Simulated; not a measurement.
# S4As4Rb4, r2SCAN: a self-consistent calculation at fixed positions

Program: an electronic-structure code (development build), plane waves with its own PAW datasets. The cell is a known structure type with other elements put in, at an estimated volume. It was generated, and needn't be a real material.

## Input

Lengths are in Å, energies in eV and positions fractional. Keys for the starting density, mixing and convergence are left out.

```yaml
crystal:
  lattice:
    - [6.797422, 0.0, 0.0]
    - [0.0, 6.797422, 0.0]
    - [0.0, 0.0, 6.797422]
  atoms:
    - { symbol: S, position: [0.645, 0.645, 0.645] }
    - { symbol: S, position: [0.855, 0.355, 0.145] }
    - { symbol: S, position: [0.145, 0.855, 0.355] }
    - { symbol: S, position: [0.355, 0.145, 0.855] }
    - { symbol: As, position: [0.41, 0.41, 0.41] }
    - { symbol: As, position: [0.09, 0.59, 0.91] }
    - { symbol: As, position: [0.91, 0.09, 0.59] }
    - { symbol: As, position: [0.59, 0.91, 0.09] }
    - { symbol: Rb, position: [0.0, 0.0, 0.0] }
    - { symbol: Rb, position: [0.5, 0.0, 0.5] }
    - { symbol: Rb, position: [0.5, 0.5, 0.0] }
    - { symbol: Rb, position: [0.0, 0.5, 0.5] }
kpoints:
  mp_grid: { grid: [3, 3, 3], shift: [0.0, 0.0, 0.0] }
magnetization:
  spin_polarized: false
scf:
  occupations: { method: fermi_dirac, width: 0.0285 }
  lower_state_search: "off"
hamiltonian:
  pseudopotentials: { kind: paw }
  xc: r2scan
basis:
  ecutwfc: 500
```

## Result

- Free energy: -36184.4860 eV per cell, -3015.3738 eV per atom (its zero depends on the PAW datasets)
- Energy extrapolated to zero smearing: -36184.4688 eV per cell
- Valence electrons: 120
- k-points at the start of the run: 4
- Spin: not polarised

Electrons near each atom are the smooth valence density's integral over a sphere (radii in Å: S 1.32, As 1.40, Rb 1.40). The spheres may overlap, only waves up to 11 Å⁻¹ are summed, and the values aren't ionic charges.

| Atom | Electrons |
|---|---|
| S 1 | 5.12 |
| S 2 | 5.12 |
| S 3 | 5.12 |
| S 4 | 5.12 |
| As 5 | 13.65 |
| As 6 | 13.65 |
| As 7 | 13.65 |
| As 8 | 13.65 |
| Rb 9 | 7.66 |
| Rb 10 | 7.66 |
| Rb 11 | 7.66 |
| Rb 12 | 7.66 |

Long-wave Fourier components of the smooth valence density, as its integral over the cell times exp(-iG·r), in electrons:

| h k l | d, Å | Re | Im |
|---|---|---|---|
| 0 1 1 | 4.806 | 0.00 | 14.0 |
| 0 1 -1 | 4.806 | 0.00 | 14.0 |
| 1 0 1 | 4.806 | 0.00 | 14.0 |
| 1 0 -1 | 4.806 | 0.00 | -14.0 |
| 1 1 0 | 4.806 | 0.00 | 14.0 |
| 1 -1 0 | 4.806 | 0.00 | 14.0 |
| 1 1 1 | 3.925 | -9.11 | -0.33 |
| 1 1 -1 | 3.925 | -9.11 | 0.33 |
| 1 -1 1 | 3.925 | -9.11 | 0.33 |
| 1 -1 -1 | 3.925 | -9.11 | -0.33 |
| 0 0 2 | 3.399 | 34.5 | 0.00 |
| 0 2 0 | 3.399 | 34.5 | 0.00 |
| 2 0 0 | 3.399 | 34.5 | 0.00 |
| 0 1 2 | 3.040 | 0.00 | -24.4 |

This state isn't known to be the ground state.
